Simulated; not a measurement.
# F6Cs2Cu, PBE with spin-orbit coupling: a self-consistent calculation at fixed positions

Program: an electronic-structure code (development build), plane waves with its own PAW datasets. The cell is strained, with displaced atoms. It was generated, and needn't be a real material.

## Input

Lengths are in Å, energies in eV and positions fractional. Keys for the starting density, mixing and convergence are left out.

```yaml
crystal:
  lattice:
    - [-3.0192, 3.031352, 4.150368]
    - [3.225407, -3.14766, 4.378576]
    - [2.895203, 3.023663, -4.232667]
  atoms:
    - { symbol: F, position: [0.261183, 0.246751, 0.051002] }
    - { symbol: F, position: [0.797035, 0.829676, 0.015017] }
    - { symbol: F, position: [0.184298, 0.201174, 0.388103] }
    - { symbol: F, position: [0.176666, 0.791801, 0.960258] }
    - { symbol: F, position: [0.793766, 0.788773, 0.611297] }
    - { symbol: F, position: [0.830244, 0.174865, 0.99782] }
    - { symbol: Cs, position: [0.74435, 0.21822, 0.481898] }
    - { symbol: Cs, position: [0.266581, 0.767472, 0.505335] }
    - { symbol: Cu, position: [0.011395, 0.01364, 0.021597] }
kpoints:
  mp_grid: { grid: [4, 4, 4], shift: [0.5, 0.0, 0.0] }
magnetization:
  noncollinear: true
  spin_orbit: true
scf:
  occupations: { method: fermi_dirac }
hamiltonian:
  pseudopotentials: { kind: paw_fr }
  xc: pbe
basis:
  ecutwfc: 420
```

## Result

- Free energy: -22822.7131 eV per cell, -2535.8570 eV per atom (its zero depends on the PAW datasets)
- Energy extrapolated to zero smearing: -22822.6359 eV per cell
- Valence electrons: 79
- k-points at the start of the run: 32
- Spin: spinor wavefunctions, with every site's spin moment under 0.01 μB

Electrons near each atom are the smooth valence density's integral over a sphere (radii in Å: F 0.96, Cs 1.40, Cu 1.40). The spheres may overlap, only waves up to 11 Å⁻¹ are summed, and the values aren't ionic charges.

| Atom | Electrons |
|---|---|
| F 1 | 6.67 |
| F 2 | 6.81 |
| F 3 | 6.92 |
| F 4 | 6.75 |
| F 5 | 6.73 |
| F 6 | 6.98 |
| Cs 7 | 6.72 |
| Cs 8 | 6.73 |
| Cu 9 | 23.99 |

Long-wave Fourier components of the smooth valence density, as its integral over the cell times exp(-iG·r), in electrons:

| h k l | d, Å | Re | Im |
|---|---|---|---|
| 0 1 0 | 5.081 | 29.9 | -1.51 |
| 0 1 -1 | 4.994 | 31.8 | 0.64 |
| 1 0 0 | 4.874 | 27.4 | -1.31 |
| 1 0 -1 | 4.859 | 28.4 | 0.60 |
| 1 -1 0 | 4.388 | 22.6 | 3.25 |
| 1 1 -1 | 4.260 | 19.9 | 2.94 |
| 0 0 1 | 4.216 | 20.8 | -3.51 |
| 0 2 -1 | 3.140 | 15.7 | 2.35 |
| 1 -1 -1 | 3.056 | 14.1 | 6.07 |
| 1 -1 1 | 3.025 | 16.6 | -3.90 |
| 1 1 0 | 3.019 | 12.5 | 2.06 |
| 2 0 -1 | 2.979 | 13.4 | 3.62 |
| 1 1 -2 | 2.975 | 13.8 | -1.39 |
| 1 -2 0 | 2.680 | 8.89 | 4.91 |

A later search on this cell and these settings reached a state 14 meV per atom lower, so the state above isn't the ground state.
